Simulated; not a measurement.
# ReO6MgSr2, r2SCAN: a self-consistent calculation at fixed positions

Program: an electronic-structure code (development build), plane waves with its own PAW datasets. The cell is strained, with displaced atoms. It was generated, and needn't be a real material.

## Input

Lengths are in Å, energies in eV and positions fractional. Keys for the starting density, mixing and convergence are left out.

```yaml
crystal:
  lattice:
    - [-0.159461, 5.614728, -0.000126]
    - [5.440402, -0.159461, -0.102545]
    - [2.713394, 2.727723, -3.996815]
  atoms:
    - { symbol: Re, position: [0.012713, 0.979494, 0.009435] }
    - { symbol: O, position: [0.226139, 0.256353, 0.022442] }
    - { symbol: O, position: [0.27021, 0.7443, 0.96933] }
    - { symbol: O, position: [0.769846, 0.754506, 0.984671] }
    - { symbol: O, position: [0.75912, 0.250613, 0.977872] }
    - { symbol: Mg, position: [0.481349, 0.50277, 0.015493] }
    - { symbol: O, position: [0.255933, 0.230142, 0.512565] }
    - { symbol: O, position: [0.741022, 0.719215, 0.530382] }
    - { symbol: Sr, position: [0.7442, 0.254571, 0.487019] }
    - { symbol: Sr, position: [0.244535, 0.748871, 0.493305] }
kpoints:
  mp_grid: { grid: [4, 4, 5], shift: [0.5, 0.5, 0.5] }
magnetization:
  spin_polarized: false
scf:
  occupations: { method: fermi_dirac, width: 0.0835 }
  lower_state_search: "off"
hamiltonian:
  pseudopotentials: { kind: paw }
  xc: r2scan
basis:
  ecutwfc: 500
```

## Result

- Free energy: -23338.7757 eV per cell, -2333.8776 eV per atom (its zero depends on the PAW datasets)
- Energy extrapolated to zero smearing: -23338.7237 eV per cell
- Valence electrons: 81
- k-points at the start of the run: 40
- Spin: not polarised

Electrons near each atom are the smooth valence density's integral over a sphere (radii in Å: Re 1.40, O 0.95, Mg 1.40, Sr 1.40). The spheres may overlap, only waves up to 11 Å⁻¹ are summed, and the values aren't ionic charges.

| Atom | Electrons |
|---|---|
| Re 1 | 14.25 |
| O 2 | 5.78 |
| O 3 | 5.78 |
| O 4 | 5.80 |
| O 5 | 5.68 |
| Mg 6 | 10.75 |
| O 7 | 5.77 |
| O 8 | 5.72 |
| Sr 9 | 8.05 |
| Sr 10 | 8.04 |

Long-wave Fourier components of the smooth valence density, as its integral over the cell times exp(-iG·r), in electrons:

| h k l | d, Å | Re | Im |
|---|---|---|---|
| 1 0 1 | 4.574 | 2.88 | -1.63 |
| 1 0 0 | 4.567 | 3.28 | -1.72 |
| 0 1 1 | 4.553 | 0.60 | 1.61 |
| 0 1 0 | 4.397 | 1.56 | 1.41 |
| 1 -1 0 | 4.019 | 15.7 | -1.57 |
| 0 0 1 | 3.943 | 16.0 | 0.76 |
| 1 1 1 | 3.793 | 16.2 | 0.61 |
| 1 -1 -1 | 2.853 | 14.2 | 3.46 |
| 2 0 1 | 2.804 | 13.9 | -0.39 |
| 1 -1 1 | 2.778 | 14.0 | 1.36 |
| 1 1 2 | 2.772 | 13.7 | 3.70 |
| 0 2 1 | 2.715 | 13.6 | 1.46 |
| 1 1 0 | 2.697 | 13.7 | -0.64 |
| 2 -1 0 | 2.440 | 2.21 | -3.36 |

This state isn't known to be the ground state.
